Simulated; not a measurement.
# Ni8Pr4, r2SCAN: a self-consistent calculation at fixed positions

Program: an electronic-structure code (development build), plane waves with its own PAW datasets. The cell matches entry 1521762 of the Crystallography Open Database, at 0.991 times its volume per atom.

## Input

Lengths are in Å, energies in eV and positions fractional. Keys for the starting density, mixing and convergence are left out.

```yaml
crystal:
  lattice:
    - [3.62392857, 3.62392857, 7.24785713]
    - [7.24785713, 3.62392857, 3.62392857]
    - [3.62392857, 7.24785713, 3.62392857]
  atoms:
    - { symbol: Ni, position: [0.3125, 0.3125, 0.3125], spin: 2.0 }
    - { symbol: Ni, position: [0.8125, 0.8125, 0.8125], spin: 2.0 }
    - { symbol: Ni, position: [0.0625, 0.5625, 0.0625], spin: 2.0 }
    - { symbol: Ni, position: [0.5625, 0.0625, 0.5625], spin: 2.0 }
    - { symbol: Ni, position: [0.0625, 0.5625, 0.5625], spin: 2.0 }
    - { symbol: Ni, position: [0.5625, 0.0625, 0.0625], spin: 2.0 }
    - { symbol: Ni, position: [0.0625, 0.0625, 0.5625], spin: 2.0 }
    - { symbol: Ni, position: [0.5625, 0.5625, 0.0625], spin: 2.0 }
    - { symbol: Pr, position: [0.0, 0.0, 0.0], spin: 2.0 }
    - { symbol: Pr, position: [0.5, 0.5, 0.5], spin: 2.0 }
    - { symbol: Pr, position: [0.125, 0.125, 0.125], spin: 2.0 }
    - { symbol: Pr, position: [0.625, 0.625, 0.625], spin: 2.0 }
kpoints:
  mp_grid: { grid: [4, 4, 4], shift: [0.0, 0.0, 0.0] }
magnetization:
  spin_polarized: true
scf:
  occupations: { method: cold, width: 0.2048 }
hamiltonian:
  pseudopotentials: { kind: paw }
  xc: r2scan
basis:
  ecutwfc: 500
```

## Result

- Free energy: -74560.6712 eV per cell, -6213.3893 eV per atom (its zero depends on the PAW datasets)
- Energy extrapolated to zero smearing: -74560.6894 eV per cell
- Valence electrons: 196
- k-points at the start of the run: 36 (the crystal's symmetry wasn't imposed)
- Spin: collinear
- Total spin moment of the cell: about 8.6 μB

Electrons near each atom are the smooth valence density's integral over a sphere (radii in Å: Ni 1.38, Pr 1.40). The spheres may overlap, only waves up to 11 Å⁻¹ are summed, and the values aren't ionic charges. The spin moments are the program's own, from other spheres that don't overlap.

| Atom | Electrons | Spin moment, μB |
|---|---|---|
| Ni 1 | 17.79 | -0.15 |
| Ni 2 | 17.79 | -0.15 |
| Ni 3 | 17.79 | -0.15 |
| Ni 4 | 17.79 | -0.15 |
| Ni 5 | 17.79 | -0.15 |
| Ni 6 | 17.79 | -0.15 |
| Ni 7 | 17.79 | -0.15 |
| Ni 8 | 17.79 | -0.15 |
| Pr 9 | 10.69 | 2.17 |
| Pr 10 | 10.69 | 2.17 |
| Pr 11 | 10.69 | 2.17 |
| Pr 12 | 10.69 | 2.17 |

Long-wave Fourier components of the smooth valence density, as its integral over the cell times exp(-iG·r), in electrons:

| h k l | d, Å | Re | Im |
|---|---|---|---|
| 2 2 2 | 4.185 | -27.5 | -27.5 |
| 1 0 1 | 4.185 | -27.5 | 27.5 |
| 1 1 0 | 4.185 | -27.5 | 27.5 |
| 0 1 1 | 4.185 | -27.5 | 27.5 |
| 2 3 3 | 2.562 | 17.3 | 0.00 |
| 3 3 2 | 2.562 | 17.4 | 0.00 |
| 3 2 3 | 2.562 | 17.3 | 0.00 |
| 0 1 -1 | 2.562 | 17.3 | 0.00 |
| 1 0 -1 | 2.562 | 17.3 | 0.00 |
| 1 -1 0 | 2.562 | 17.3 | 0.00 |
| 3 3 4 | 2.185 | 37.9 | -37.9 |
| 3 4 3 | 2.185 | 38.0 | -38.0 |
| 4 3 3 | 2.185 | 38.0 | -38.0 |
| 1 2 3 | 2.185 | 38.0 | 38.0 |

This state isn't known to be the ground state. An open f shell has many self-consistent states, and a run often ends in a higher one.
